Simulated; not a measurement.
# Cu2Bi4S8K2, r2SCAN: a self-consistent calculation at fixed positions

Program: an electronic-structure code (development build), plane waves with its own PAW datasets. The cell matches entry 1527007 of the Crystallography Open Database, at 1.002 times its volume per atom.

## Input

Lengths are in Å, energies in eV and positions fractional. Keys for the starting density, mixing and convergence are left out.

```yaml
crystal:
  lattice:
    - [2.01489862, 6.88926924, 0.0]
    - [2.01489862, -6.88926924, 0.0]
    - [0.0, 0.0, -14.26784169]
  atoms:
    - { symbol: Cu, position: [0.1484, 0.8516, 0.5202] }
    - { symbol: Cu, position: [0.8516, 0.1484, 0.0202] }
    - { symbol: Bi, position: [0.38567, 0.61433, 0.82351] }
    - { symbol: Bi, position: [0.61433, 0.38567, 0.32351] }
    - { symbol: S, position: [0.2556, 0.7444, 0.368] }
    - { symbol: S, position: [0.7444, 0.2556, 0.868] }
    - { symbol: S, position: [0.2681, 0.7319, 0.637] }
    - { symbol: S, position: [0.7319, 0.2681, 0.137] }
    - { symbol: Bi, position: [0.65449, 0.34551, 0.70689] }
    - { symbol: Bi, position: [0.34551, 0.65449, 0.20689] }
    - { symbol: S, position: [0.0168, 0.9832, 0.7745] }
    - { symbol: S, position: [0.9832, 0.0168, 0.2745] }
    - { symbol: K, position: [0.1122, 0.8878, 0.9955] }
    - { symbol: K, position: [0.8878, 0.1122, 0.4955] }
    - { symbol: S, position: [0.4318, 0.5682, 0.0001] }
    - { symbol: S, position: [0.5682, 0.4318, 0.5001] }
kpoints:
  mp_grid: { grid: [5, 5, 2], shift: [0.5, 0.5, 0.5] }
magnetization:
  spin_polarized: false
scf:
  occupations: { method: cold, width: 0.095 }
  lower_state_search: "off"
hamiltonian:
  pseudopotentials: { kind: paw }
  xc: r2scan
basis:
  ecutwfc: 500
```

## Result

- Free energy: -73248.4911 eV per cell, -4578.0307 eV per atom (its zero depends on the PAW datasets)
- Energy extrapolated to zero smearing: -73248.4911 eV per cell
- Valence electrons: 164
- k-points at the start of the run: 9
- Spin: not polarised

Electrons near each atom are the smooth valence density's integral over a sphere (radii in Å: Cu 1.40, Bi 1.40, S 1.32, K 1.40). The spheres may overlap, only waves up to 11 Å⁻¹ are summed, and the values aren't ionic charges.

| Atom | Electrons |
|---|---|
| Cu 1 | 18.61 |
| Cu 2 | 18.61 |
| Bi 3 | 12.63 |
| Bi 4 | 12.63 |
| S 5 | 5.33 |
| S 6 | 5.33 |
| S 7 | 5.34 |
| S 8 | 5.34 |
| Bi 9 | 12.63 |
| Bi 10 | 12.63 |
| S 11 | 5.28 |
| S 12 | 5.28 |
| K 13 | 7.83 |
| K 14 | 7.83 |
| S 15 | 5.42 |
| S 16 | 5.42 |

Long-wave Fourier components of the smooth valence density, as its integral over the cell times exp(-iG·r), in electrons:

| h k l | d, Å | Re | Im |
|---|---|---|---|
| 0 0 2 | 7.134 | 10.6 | 2.45 |
| 1 -1 0 | 6.889 | -17.2 | 0.00 |
| 1 -1 1 | 6.204 | 5.88 | 41.2 |
| 1 -1 -1 | 6.204 | -5.88 | 41.2 |
| 1 -1 2 | 4.956 | -2.50 | 11.6 |
| 1 -1 -2 | 4.956 | -2.50 | -11.6 |
| 1 -1 3 | 3.914 | 1.61 | -7.68 |
| 1 -1 -3 | 3.914 | -1.61 | -7.68 |
| 0 1 0 | 3.868 | 2.26 | 0.00 |
| 1 0 0 | 3.868 | 2.26 | 0.00 |
| 0 1 1 | 3.733 | -0.44 | -14.1 |
| 0 1 -1 | 3.733 | 0.44 | -14.1 |
| 1 0 1 | 3.733 | 0.44 | 14.1 |
| 1 0 -1 | 3.733 | -0.44 | 14.1 |

This state isn't known to be the ground state.
